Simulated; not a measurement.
# SmCo5, PBE: a self-consistent calculation at fixed positions

Program: an electronic-structure code (development build), plane waves with its own PAW datasets. The cell is strained, with displaced atoms. It was generated, and needn't be a real material.

## Input

Lengths are in Å, energies in eV and positions fractional. Keys for the starting density, mixing and convergence are left out.

```yaml
crystal:
  lattice:
    - [4.925665, -0.045608, -0.031434]
    - [-2.50233, 4.406662, -0.017525]
    - [-0.024911, -0.030419, 3.976541]
  atoms:
    - { symbol: Sm, position: [0.996879, 0.986326, 0.020506] }
    - { symbol: Co, position: [0.361434, 0.700183, 0.035162] }
    - { symbol: Co, position: [0.702752, 0.349869, 0.984361] }
    - { symbol: Co, position: [0.538638, 0.996279, 0.473279] }
    - { symbol: Co, position: [0.457612, 0.405073, 0.440978] }
    - { symbol: Co, position: [0.035293, 0.537328, 0.532367] }
kpoints:
  mp_grid: { grid: [4, 4, 5], shift: [0.5, 0.0, 0.0] }
magnetization:
  spin_polarized: false
scf:
  occupations: { method: fermi_dirac }
  lower_state_search: "off"
hamiltonian:
  pseudopotentials: { kind: paw }
  xc: pbe
basis:
  ecutwfc: 420
```

## Result

- Free energy: -33869.8803 eV per cell, -5644.9801 eV per atom (its zero depends on the PAW datasets)
- Energy extrapolated to zero smearing: -33869.3834 eV per cell
- Valence electrons: 101
- k-points at the start of the run: 40
- Spin: not polarised

Electrons near each atom are the smooth valence density's integral over a sphere (radii in Å: Sm 1.40, Co 1.39). The spheres may overlap, only waves up to 11 Å⁻¹ are summed, and the values aren't ionic charges.

| Atom | Electrons |
|---|---|
| Sm 1 | 13.82 |
| Co 2 | 16.94 |
| Co 3 | 16.87 |
| Co 4 | 16.98 |
| Co 5 | 16.82 |
| Co 6 | 16.83 |

Long-wave Fourier components of the smooth valence density, as its integral over the cell times exp(-iG·r), in electrons:

| h k l | d, Å | Re | Im |
|---|---|---|---|
| 0 1 0 | 4.383 | -13.2 | -1.41 |
| 1 -1 0 | 4.328 | -19.8 | -1.12 |
| 1 0 0 | 4.260 | -16.1 | -0.52 |
| 0 0 1 | 3.976 | -2.27 | -7.80 |
| 0 1 -1 | 2.968 | 5.99 | 7.47 |
| 1 0 -1 | 2.934 | 11.5 | -3.64 |
| 1 -1 -1 | 2.933 | 5.18 | 5.72 |
| 1 -1 1 | 2.922 | 9.83 | -4.59 |
| 0 1 1 | 2.922 | 7.10 | 3.89 |
| 1 0 1 | 2.880 | 4.62 | 14.6 |
| 1 -2 0 | 2.534 | 22.7 | 16.6 |
| 1 1 0 | 2.493 | 14.2 | 8.77 |
| 2 -1 0 | 2.462 | 16.0 | -8.08 |
| 0 2 0 | 2.192 | 17.4 | 10.1 |

This state isn't known to be the ground state.
